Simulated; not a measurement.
# La4Ni2O8, PBE +U: a self-consistent calculation at fixed positions

Program: an electronic-structure code (development build), plane waves with its own PAW datasets. The cell matches entry 2002186 of the Crystallography Open Database, at 1.048 times its volume per atom.

## Input

Lengths are in Å, energies in eV and positions fractional. Keys for the starting density, mixing and convergence are left out.

```yaml
crystal:
  lattice:
    - [-1.96874869, 1.96874869, 6.44211547]
    - [1.96874869, -1.96874869, 6.44211547]
    - [3.93749737, 3.93749737, -12.88423095]
  atoms:
    - { symbol: La, position: [0.3625, 0.3625, 0.0] }
    - { symbol: La, position: [0.3625, 0.3625, 0.5] }
    - { symbol: La, position: [0.6375, 0.6375, 0.0] }
    - { symbol: La, position: [0.6375, 0.6375, 0.5] }
    - { symbol: Ni, position: [0.0, 0.0, 0.0] }
    - { symbol: Ni, position: [0.0, 0.0, 0.5] }
    - { symbol: O, position: [0.5, 0.0, 0.25] }
    - { symbol: O, position: [0.5, 0.0, 0.75] }
    - { symbol: O, position: [0.0, 0.5, 0.25] }
    - { symbol: O, position: [0.0, 0.5, 0.75] }
    - { symbol: O, position: [0.1797, 0.1797, 0.0] }
    - { symbol: O, position: [0.1797, 0.1797, 0.5] }
    - { symbol: O, position: [0.8203, 0.8203, 0.0] }
    - { symbol: O, position: [0.8203, 0.8203, 0.5] }
kpoints:
  mp_grid: { grid: [5, 5, 3], shift: [0.5, 0.5, 0.0] }
magnetization:
  spin_polarized: true
scf:
  occupations: { method: fermi_dirac, width: 0.0278 }
hamiltonian:
  pseudopotentials: { kind: paw }
  xc: pbe
  hubbard:
    projectors: all-electron-ortho-atomic
    sites: [{ species: Ni, l: d, u: 1.85, j: 0.98 }]
basis:
  ecutwfc: 420
```

## Result

- Free energy: -41235.6376 eV per cell, -2945.4027 eV per atom (its zero depends on the PAW datasets)
- Energy extrapolated to zero smearing: -41235.6376 eV per cell
- Valence electrons: 128
- k-points at the start of the run: 38 (the crystal's symmetry wasn't imposed)
- Spin: collinear
- Total spin moment of the cell: about 0.0 μB

Electrons near each atom are the smooth valence density's integral over a sphere (radii in Å: La 1.40, Ni 1.38, O 0.95). The spheres may overlap, only waves up to 11 Å⁻¹ are summed, and the values aren't ionic charges. The spin moments are the program's own, from other spheres that don't overlap.

| Atom | Electrons | Spin moment, μB |
|---|---|---|
| La 1 | 8.16 | -0.01 |
| La 2 | 8.16 | 0.01 |
| La 3 | 8.16 | -0.01 |
| La 4 | 8.16 | 0.01 |
| Ni 5 | 17.98 | -1.45 |
| Ni 6 | 17.98 | 1.45 |
| O 7 | 5.70 | 0.00 |
| O 8 | 5.70 | 0.00 |
| O 9 | 5.70 | 0.00 |
| O 10 | 5.70 | 0.00 |
| O 11 | 5.58 | -0.06 |
| O 12 | 5.58 | 0.06 |
| O 13 | 5.58 | -0.06 |
| O 14 | 5.58 | 0.06 |

Long-wave Fourier components of the smooth valence density, as its integral over the cell times exp(-iG·r), in electrons:

| h k l | d, Å | Re | Im |
|---|---|---|---|
| 1 1 -2 | 6.442 | 36.5 | 0.00 |
| 1 0 -2 | 3.766 | 23.8 | 0.00 |
| 0 1 -2 | 3.766 | 23.8 | 0.00 |
| 0 1 0 | 3.766 | 23.8 | 0.00 |
| 1 0 0 | 3.766 | 23.8 | 0.00 |
| 2 2 -4 | 3.221 | 26.1 | 0.00 |
| 2 1 -4 | 2.902 | 22.3 | 0.00 |
| 1 2 -4 | 2.902 | 22.3 | 0.00 |
| 1 2 -2 | 2.902 | 22.3 | 0.00 |
| 2 1 -2 | 2.902 | 22.3 | 0.00 |
| 1 -1 0 | 2.784 | 40.3 | 0.00 |
| 0 0 2 | 2.784 | 40.3 | 0.00 |
| 2 0 -2 | 2.556 | -3.39 | 0.00 |
| 0 2 -2 | 2.556 | -3.39 | 0.00 |

This state isn't known to be the ground state.
